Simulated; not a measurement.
# Mg8Br16Si, PBE: a self-consistent calculation at fixed positions

Program: an electronic-structure code (development build), plane waves with its own PAW datasets. The cell is a crystal's, with a point defect. It was generated, and needn't be a real material.

## Input

Lengths are in Å, energies in eV and positions fractional. Keys for the starting density, mixing and convergence are left out.

```yaml
crystal:
  lattice:
    - [5.709758, 3.258061, 0.066716]
    - [-3.788344, 6.611239, 6.239957]
    - [3.961466, -6.657945, 6.394559]
  atoms:
    - { symbol: Mg, position: [0.974678, 0.986354, 0.98709] }
    - { symbol: Mg, position: [0.003908, 0.497668, 0.493811] }
    - { symbol: Mg, position: [0.998421, 0.765342, 0.25867] }
    - { symbol: Mg, position: [0.016076, 0.24646, 0.735935] }
    - { symbol: Mg, position: [0.505178, 0.627465, 0.383606] }
    - { symbol: Mg, position: [0.509006, 0.127284, 0.875577] }
    - { symbol: Mg, position: [0.509955, 0.866893, 0.123588] }
    - { symbol: Mg, position: [0.495894, 0.367421, 0.61365] }
    - { symbol: Br, position: [0.210903, 0.756274, 0.481297] }
    - { symbol: Br, position: [0.183623, 0.261074, 0.01645] }
    - { symbol: Br, position: [0.176266, 0.025813, 0.247433] }
    - { symbol: Br, position: [0.187531, 0.494122, 0.743367] }
    - { symbol: Br, position: [0.692275, 0.104488, 0.112162] }
    - { symbol: Br, position: [0.684699, 0.641742, 0.619714] }
    - { symbol: Br, position: [0.657552, 0.872456, 0.372959] }
    - { symbol: Br, position: [0.683717, 0.3766, 0.845069] }
    - { symbol: Br, position: [0.324127, 0.366736, 0.385787] }
    - { symbol: Br, position: [0.305957, 0.863887, 0.860012] }
    - { symbol: Br, position: [0.328095, 0.643803, 0.105326] }
    - { symbol: Br, position: [0.360255, 0.157944, 0.615673] }
    - { symbol: Br, position: [0.83923, 0.489837, 0.238023] }
    - { symbol: Br, position: [0.832358, 0.011476, 0.766109] }
    - { symbol: Br, position: [0.813994, 0.754972, 0.980144] }
    - { symbol: Br, position: [0.815292, 0.256584, 0.537273] }
    - { symbol: Si, position: [0.971186, 0.731114, 0.733883] }
kpoints:
  mp_grid: { grid: [3, 2, 2], shift: [0.0, 0.5, 0.5] }
magnetization:
  spin_polarized: false
scf:
  occupations: { method: fermi_dirac }
  lower_state_search: "off"
hamiltonian:
  pseudopotentials: { kind: paw }
  xc: pbe
basis:
  ecutwfc: 420
```

## Result

- Free energy: -60583.1614 eV per cell, -2423.3265 eV per atom (its zero depends on the PAW datasets)
- Energy extrapolated to zero smearing: -60583.0371 eV per cell
- Valence electrons: 196
- k-points at the start of the run: 6
- Spin: not polarised

Electrons near each atom are the smooth valence density's integral over a sphere (radii in Å: Mg 1.40, Br 1.40, Si 1.40). The spheres may overlap, only waves up to 11 Å⁻¹ are summed, and the values aren't ionic charges.

| Atom | Electrons |
|---|---|
| Mg 1 | 9.13 |
| Mg 2 | 8.87 |
| Mg 3 | 8.79 |
| Mg 4 | 9.00 |
| Mg 5 | 8.97 |
| Mg 6 | 8.82 |
| Mg 7 | 8.97 |
| Mg 8 | 9.38 |
| Br 9 | 6.17 |
| Br 10 | 6.06 |
| Br 11 | 6.08 |
| Br 12 | 6.17 |
| Br 13 | 6.19 |
| Br 14 | 6.25 |
| Br 15 | 6.15 |
| Br 16 | 6.16 |
| Br 17 | 6.15 |
| Br 18 | 6.11 |
| Br 19 | 6.12 |
| Br 20 | 6.23 |
| Br 21 | 6.06 |
| Br 22 | 6.22 |
| Br 23 | 6.20 |
| Br 24 | 6.24 |
| Si 25 | 3.24 |

Long-wave Fourier components of the smooth valence density, as the integral over the cell of the density times exp(-iG·r), in electrons:

| h k l | d, Å | Re | Im |
|---|---|---|---|
| 0 0 1 | 9.854 | -2.39 | 6.57 |
| 0 1 0 | 9.663 | 0.65 | 2.88 |
| 0 1 -1 | 7.682 | 3.91 | 5.02 |
| 1 0 0 | 6.573 | 1.04 | 1.73 |
| 0 1 1 | 6.315 | 69.9 | 1.47 |
| 1 0 1 | 5.524 | -0.01 | 5.66 |
| 1 1 0 | 5.458 | -1.95 | 5.31 |
| 1 0 -1 | 5.413 | 4.99 | 0.94 |
| 1 -1 0 | 5.412 | 2.06 | 1.99 |
| 1 -1 1 | 5.018 | 3.54 | 2.85 |
| 1 1 -1 | 4.970 | 6.90 | -0.16 |
| 0 0 2 | 4.927 | -0.07 | -0.55 |
| 0 2 0 | 4.831 | -9.02 | 3.69 |
| 0 1 -2 | 4.779 | 5.36 | -2.37 |

This state isn't known to be the ground state.
